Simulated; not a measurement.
# LaCu, r2SCAN: a self-consistent calculation at fixed positions

Program: an electronic-structure code (development build), plane waves with its own PAW datasets. The cell is a crystal's, with a point defect. It was generated, and needn't be a real material.

## Input

Lengths are in Å, energies in eV and positions fractional. Keys for the starting density, mixing and convergence are left out.

```yaml
crystal:
  lattice:
    - [2.157935, 3.680015, 0.010637]
    - [-2.152701, 3.676993, -0.01133]
    - [0.019308, -0.000352, 3.753897]
  atoms:
    - { symbol: La, position: [0.067046, 0.927745, 0.990183] }
    - { symbol: Cu, position: [0.670736, 0.667397, 0.474871] }
kpoints:
  mp_grid: { grid: [5, 5, 5], shift: [0.0, 0.5, 0.0] }
magnetization:
  spin_polarized: false
scf:
  occupations: { method: gaussian, width: 0.0534 }
  lower_state_search: "off"
hamiltonian:
  pseudopotentials: { kind: paw }
  xc: r2scan
basis:
  ecutwfc: 500
```

## Result

- Free energy: -12895.6830 eV per cell, -6447.8415 eV per atom (its zero depends on the PAW datasets)
- Energy extrapolated to zero smearing: -12895.6820 eV per cell
- Valence electrons: 30
- k-points at the start of the run: 63
- Spin: not polarised

Electrons near each atom are the smooth valence density's integral over a sphere (radii in Å: La 1.40, Cu 1.40). The spheres may overlap, only waves up to 11 Å⁻¹ are summed, and the values aren't ionic charges.

| Atom | Electrons |
|---|---|
| La 1 | 8.15 |
| Cu 2 | 18.40 |

Long-wave Fourier components of the smooth valence density, as its integral over the cell times exp(-iG·r), in electrons:

| h k l | d, Å | Re | Im |
|---|---|---|---|
| 0 0 1 | 3.754 | -10.3 | -2.18 |
| 1 0 0 | 3.721 | -2.75 | 11.8 |
| 0 1 0 | 3.717 | -3.06 | 16.1 |
| 1 1 0 | 3.679 | -3.08 | -13.3 |
| 1 0 1 | 2.654 | 11.4 | -11.9 |
| 0 1 -1 | 2.653 | 7.74 | -11.5 |
| 1 0 -1 | 2.631 | 7.36 | -14.2 |
| 0 1 1 | 2.629 | 11.2 | -8.98 |
| 1 1 -1 | 2.628 | 12.0 | 10.1 |
| 1 1 1 | 2.627 | 8.36 | 12.8 |
| 1 -1 0 | 2.155 | 13.2 | -1.68 |
| 2 1 0 | 2.133 | 13.6 | -1.33 |
| 1 2 0 | 2.130 | 13.5 | 0.43 |
| 1 -1 1 | 1.877 | -9.93 | -2.28 |

This state isn't known to be the ground state.
